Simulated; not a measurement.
# BrINLi6, PBE: a self-consistent calculation at fixed positions

Program: an electronic-structure code (development build), plane waves with its own PAW datasets. The cell is a crystal's, with a point defect. It was generated, and needn't be a real material.

## Input

Lengths are in Å, energies in eV and positions fractional. Keys for the starting density, mixing and convergence are left out.

```yaml
crystal:
  lattice:
    - [0.00035, 4.436312, 4.474893]
    - [4.544692, -0.054102, 4.529346]
    - [4.523892, 4.469965, -0.033303]
  atoms:
    - { symbol: Br, position: [0.99697, 0.997358, 0.998519] }
    - { symbol: I, position: [0.747363, 0.741626, 0.750781] }
    - { symbol: "N", position: [0.505917, 0.498735, 0.483491] }
    - { symbol: Li, position: [0.683658, 0.31653, 0.69165] }
    - { symbol: Li, position: [0.678857, 0.306318, 0.3312] }
    - { symbol: Li, position: [0.32434, 0.680339, 0.318394] }
    - { symbol: Li, position: [0.308964, 0.675528, 0.697608] }
    - { symbol: Li, position: [0.669869, 0.68012, 0.323658] }
    - { symbol: Li, position: [0.299975, 0.33028, 0.680514] }
kpoints:
  mp_grid: { grid: [4, 4, 4], shift: [0.0, 0.5, 0.0] }
magnetization:
  spin_polarized: false
scf:
  occupations: { method: gaussian, width: 0.15 }
  lower_state_search: "off"
hamiltonian:
  pseudopotentials: { kind: paw }
  xc: pbe
total_charge: 1
basis:
  ecutwfc: 420
```

## Result

- Free energy: -11916.1537 eV per cell, -1324.0171 eV per atom (its zero depends on the PAW datasets)
- Energy extrapolated to zero smearing: -11916.1537 eV per cell
- Valence electrons: 46
- k-points at the start of the run: 32
- Spin: not polarised

Electrons near each atom are the smooth valence density's integral over a sphere (radii in Å: Br 1.40, I 1.40, N 1.02, Li 1.40). The spheres may overlap, only waves up to 11 Å⁻¹ are summed, and the values aren't ionic charges.

| Atom | Electrons |
|---|---|
| Br 1 | 6.04 |
| I 2 | 15.06 |
| N 3 | 5.23 |
| Li 4 | 3.37 |
| Li 5 | 3.92 |
| Li 6 | 4.01 |
| Li 7 | 3.25 |
| Li 8 | 3.97 |
| Li 9 | 3.49 |

Long-wave Fourier components of the smooth valence density, as its integral over the cell times exp(-iG·r), in electrons:

| h k l | d, Å | Re | Im |
|---|---|---|---|
| 0 1 0 | 5.259 | -6.31 | 14.2 |
| 0 0 1 | 5.226 | -5.30 | 14.0 |
| 1 1 1 | 5.175 | -4.44 | -14.3 |
| 1 0 0 | 5.174 | -5.56 | 14.2 |
| 0 1 1 | 4.534 | 2.30 | -0.15 |
| 1 1 0 | 4.518 | 2.49 | -0.72 |
| 1 0 1 | 4.479 | 2.30 | 0.62 |
| 0 1 -1 | 3.212 | 17.0 | 0.73 |
| 1 2 1 | 3.208 | 16.9 | 1.46 |
| 1 -1 0 | 3.194 | 16.7 | 0.05 |
| 1 0 -1 | 3.193 | 16.7 | -0.86 |
| 1 1 2 | 3.179 | 16.5 | 2.07 |
| 2 1 1 | 3.151 | 16.5 | 1.19 |
| 1 2 0 | 2.743 | 0.59 | -9.06 |

This state isn't known to be the ground state.
